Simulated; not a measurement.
# Sr4Sn2Se8, r2SCAN: a self-consistent calculation at fixed positions

Program: an electronic-structure code (development build), plane waves with its own PAW datasets. The cell is a known structure type with other elements put in, then strained and with its atoms displaced. It was generated, and needn't be a real material.

## Input

Lengths are in Å, energies in eV and positions fractional. Keys for the starting density, mixing and convergence are left out.

```yaml
crystal:
  lattice:
    - [-10.507399, -0.012278, -0.033102]
    - [0.005671, -5.277215, 3.673547]
    - [0.01836, 5.327599, 3.745271]
  atoms:
    - { symbol: Sr, position: [0.036504, 0.19789, 0.162605] }
    - { symbol: Sr, position: [0.506034, 0.221297, 0.213899] }
    - { symbol: Sr, position: [0.735181, 0.441892, 0.827162] }
    - { symbol: Sr, position: [0.249303, 0.88817, 0.492601] }
    - { symbol: Sn, position: [0.75701, 0.882994, 0.446322] }
    - { symbol: Sn, position: [0.251286, 0.444283, 0.881405] }
    - { symbol: Se, position: [0.954649, 0.130655, 0.640961] }
    - { symbol: Se, position: [0.053411, 0.641786, 0.069145] }
    - { symbol: Se, position: [0.555829, 0.106406, 0.655952] }
    - { symbol: Se, position: [0.442565, 0.666594, 0.120764] }
    - { symbol: Se, position: [0.753826, 0.539739, 0.394192] }
    - { symbol: Se, position: [0.247574, 0.392993, 0.51433] }
    - { symbol: Se, position: [0.755459, 0.941978, 0.135717] }
    - { symbol: Se, position: [0.248139, 0.064356, 0.917531] }
kpoints:
  mp_grid: { grid: [2, 3, 3], shift: [0.0, 0.0, 0.5] }
magnetization:
  spin_polarized: false
scf:
  occupations: { method: fermi_dirac, width: 0.1215 }
  lower_state_search: "off"
hamiltonian:
  pseudopotentials: { kind: paw }
  xc: r2scan
basis:
  ecutwfc: 500
```

## Result

- Free energy: -70140.0171 eV per cell, -5010.0012 eV per atom (its zero depends on the PAW datasets)
- Energy extrapolated to zero smearing: -70140.0171 eV per cell
- Valence electrons: 196
- k-points at the start of the run: 10
- Spin: not polarised

Electrons near each atom are the smooth valence density's integral over a sphere (radii in Å: Sr 1.40, Sn 1.40, Se 1.40). The spheres may overlap, only waves up to 11 Å⁻¹ are summed, and the values aren't ionic charges.

| Atom | Electrons |
|---|---|
| Sr 1 | 8.04 |
| Sr 2 | 7.95 |
| Sr 3 | 8.03 |
| Sr 4 | 8.08 |
| Sn 5 | 12.87 |
| Sn 6 | 12.45 |
| Se 7 | 15.06 |
| Se 8 | 15.06 |
| Se 9 | 15.11 |
| Se 10 | 15.03 |
| Se 11 | 15.46 |
| Se 12 | 15.28 |
| Se 13 | 15.42 |
| Se 14 | 15.31 |

Long-wave Fourier components of the smooth valence density, as its integral over the cell times exp(-iG·r), in electrons:

| h k l | d, Å | Re | Im |
|---|---|---|---|
| 1 0 0 | 10.507 | 1.24 | -2.66 |
| 0 0 1 | 6.117 | 1.91 | -7.74 |
| 0 1 0 | 6.040 | 6.68 | -10.6 |
| 0 1 -1 | 5.302 | -39.1 | 3.90 |
| 1 0 -1 | 5.302 | -16.0 | -24.8 |
| 1 0 1 | 5.272 | 20.9 | -19.4 |
| 2 0 0 | 5.254 | -34.9 | -4.07 |
| 1 -1 0 | 5.245 | 13.6 | 17.2 |
| 1 1 0 | 5.228 | -15.0 | 13.9 |
| 1 1 -1 | 4.738 | 0.95 | -2.11 |
| 1 -1 1 | 4.729 | -0.53 | -9.11 |
| 2 0 -1 | 3.999 | 13.0 | -0.15 |
| 2 0 1 | 3.973 | 20.1 | -6.54 |
| 2 -1 0 | 3.972 | 14.1 | 8.40 |

This state isn't known to be the ground state.
